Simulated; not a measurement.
# Lu4In4Rh4, PBE: a self-consistent calculation at fixed positions

Program: an electronic-structure code (development build), plane waves with its own PAW datasets. The cell is a slab in vacuum. It was generated, and needn't be a real material.

## Input

Lengths are in Å, energies in eV and positions fractional. Keys for the starting density, mixing and convergence are left out.

```yaml
crystal:
  lattice:
    - [4.129373, 0.0, 0.0]
    - [-0.05296, -7.119687, 0.0]
    - [0.0, 0.0, 19.047874]
  atoms:
    - { symbol: Lu, position: [0.293753, 0.061368, 0.146963] }
    - { symbol: Lu, position: [0.774455, 0.455965, 0.371929] }
    - { symbol: Lu, position: [0.235331, 0.534408, 0.06909] }
    - { symbol: Lu, position: [0.79571, 0.968257, 0.30422] }
    - { symbol: In, position: [0.260025, 0.162012, 0.431474] }
    - { symbol: In, position: [0.745437, 0.364479, 0.186286] }
    - { symbol: In, position: [0.2969, 0.650782, 0.255002] }
    - { symbol: In, position: [0.739304, 0.866825, 0.027608] }
    - { symbol: Rh, position: [0.247258, 0.713075, 0.383933] }
    - { symbol: Rh, position: [0.76786, 0.757627, 0.167335] }
    - { symbol: Rh, position: [0.255322, 0.234547, 0.269543] }
    - { symbol: Rh, position: [0.718581, 0.247648, 0.055279] }
kpoints:
  mp_grid: { grid: [4, 3, 1], shift: [0.0, 0.0, 0.0] }
magnetization:
  spin_polarized: false
scf:
  occupations: { method: fermi_dirac }
  lower_state_search: "off"
hamiltonian:
  pseudopotentials: { kind: paw }
  xc: pbe
basis:
  ecutwfc: 420
```

## Result

- Free energy: -106935.0341 eV per cell, -8911.2528 eV per atom (its zero depends on the PAW datasets)
- Energy extrapolated to zero smearing: -106934.8760 eV per cell
- Valence electrons: 220
- k-points at the start of the run: 7
- Spin: not polarised

Electrons near each atom are the smooth valence density's integral over a sphere (radii in Å: Lu 1.40, In 1.40, Rh 1.40). The spheres may overlap, only waves up to 11 Å⁻¹ are summed, and the values aren't ionic charges.

| Atom | Electrons |
|---|---|
| Lu 1 | 22.94 |
| Lu 2 | 22.83 |
| Lu 3 | 22.74 |
| Lu 4 | 22.82 |
| In 5 | 11.35 |
| In 6 | 11.67 |
| In 7 | 11.66 |
| In 8 | 11.45 |
| Rh 9 | 16.22 |
| Rh 10 | 16.26 |
| Rh 11 | 16.32 |
| Rh 12 | 16.19 |

Long-wave Fourier components of the smooth valence density, as its integral over the cell times exp(-iG·r), in electrons:

| h k l | d, Å | Re | Im |
|---|---|---|---|
| 0 0 1 | 19.048 | 27.0 | -151 |
| 0 0 2 | 9.524 | -21.5 | -9.51 |
| 0 1 0 | 7.120 | -2.25 | -6.40 |
| 0 1 1 | 6.669 | -0.59 | -3.45 |
| 0 1 -1 | 6.669 | 6.10 | 2.17 |
| 0 0 3 | 6.349 | 24.9 | -45.3 |
| 0 1 2 | 5.702 | -20.6 | -10.4 |
| 0 1 -2 | 5.702 | -10.0 | 5.54 |
| 0 0 4 | 4.762 | -27.6 | -24.5 |
| 0 1 3 | 4.739 | -15.5 | 30.1 |
| 0 1 -3 | 4.739 | -10.2 | -17.3 |
| 1 0 0 | 4.129 | -0.50 | -0.13 |
| 1 0 1 | 4.035 | -7.75 | 1.60 |
| 1 0 -1 | 4.035 | -7.32 | 3.08 |

This state isn't known to be the ground state.
